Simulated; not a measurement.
# Sc4Sb2, PBEsol: a self-consistent calculation at fixed positions

Program: an electronic-structure code (development build), plane waves with its own PAW datasets. The cell is strained, with displaced atoms. It was generated, and needn't be a real material.

## Input

Lengths are in Å, energies in eV and positions fractional. Keys for the starting density, mixing and convergence are left out.

```yaml
crystal:
  lattice:
    - [4.294097, 0.039167, -0.010425]
    - [0.039167, 4.351335, 0.018212]
    - [-0.019345, 0.033795, 7.801509]
  atoms:
    - { symbol: Sc, position: [0.773735, 0.231612, 0.041695] }
    - { symbol: Sc, position: [0.249529, 0.74269, 0.976856] }
    - { symbol: Sc, position: [0.196345, 0.248569, 0.339256] }
    - { symbol: Sc, position: [0.708187, 0.693804, 0.66729] }
    - { symbol: Sb, position: [0.220025, 0.20407, 0.693197] }
    - { symbol: Sb, position: [0.753389, 0.747123, 0.266628] }
kpoints:
  mp_grid: { grid: [4, 4, 3], shift: [0.5, 0.0, 0.5] }
magnetization:
  spin_polarized: false
scf:
  occupations: { method: fermi_dirac, width: 0.0236 }
  lower_state_search: "off"
hamiltonian:
  pseudopotentials: { kind: paw }
  xc: pbesol
basis:
  ecutwfc: 420
```

## Result

- Free energy: -21265.5978 eV per cell, -3544.2663 eV per atom (its zero depends on the PAW datasets)
- Energy extrapolated to zero smearing: -21265.5912 eV per cell
- Valence electrons: 74
- k-points at the start of the run: 24
- Spin: not polarised

Electrons near each atom are the smooth valence density's integral over a sphere (radii in Å: Sc 1.40, Sb 1.40). The spheres may overlap, only waves up to 11 Å⁻¹ are summed, and the values aren't ionic charges.

| Atom | Electrons |
|---|---|
| Sc 1 | 9.64 |
| Sc 2 | 9.55 |
| Sc 3 | 9.51 |
| Sc 4 | 9.41 |
| Sb 5 | 13.27 |
| Sb 6 | 13.33 |

Long-wave Fourier components of the smooth valence density, as the integral over the cell of the density times exp(-iG·r), in electrons:

| h k l | d, Å | Re | Im |
|---|---|---|---|
| 0 0 1 | 7.801 | 3.07 | -1.72 |
| 0 1 0 | 4.351 | 0.86 | -0.02 |
| 1 0 0 | 4.293 | 4.21 | 0.27 |
| 0 0 2 | 3.901 | -11.8 | -6.19 |
| 0 1 1 | 3.814 | 5.16 | 3.60 |
| 0 1 -1 | 3.786 | -3.73 | 2.75 |
| 1 0 -1 | 3.769 | -10.9 | 4.93 |
| 1 0 1 | 3.753 | 10.9 | -0.04 |
| 1 1 0 | 3.084 | -15.7 | -10.0 |
| 1 -1 0 | 3.029 | 17.8 | 2.17 |
| 0 1 2 | 2.917 | -2.13 | -2.09 |
| 1 0 -2 | 2.894 | -8.19 | -4.85 |
| 0 1 -2 | 2.892 | 1.47 | -1.61 |
| 1 0 2 | 2.880 | 6.79 | -1.45 |

This state isn't known to be the ground state.
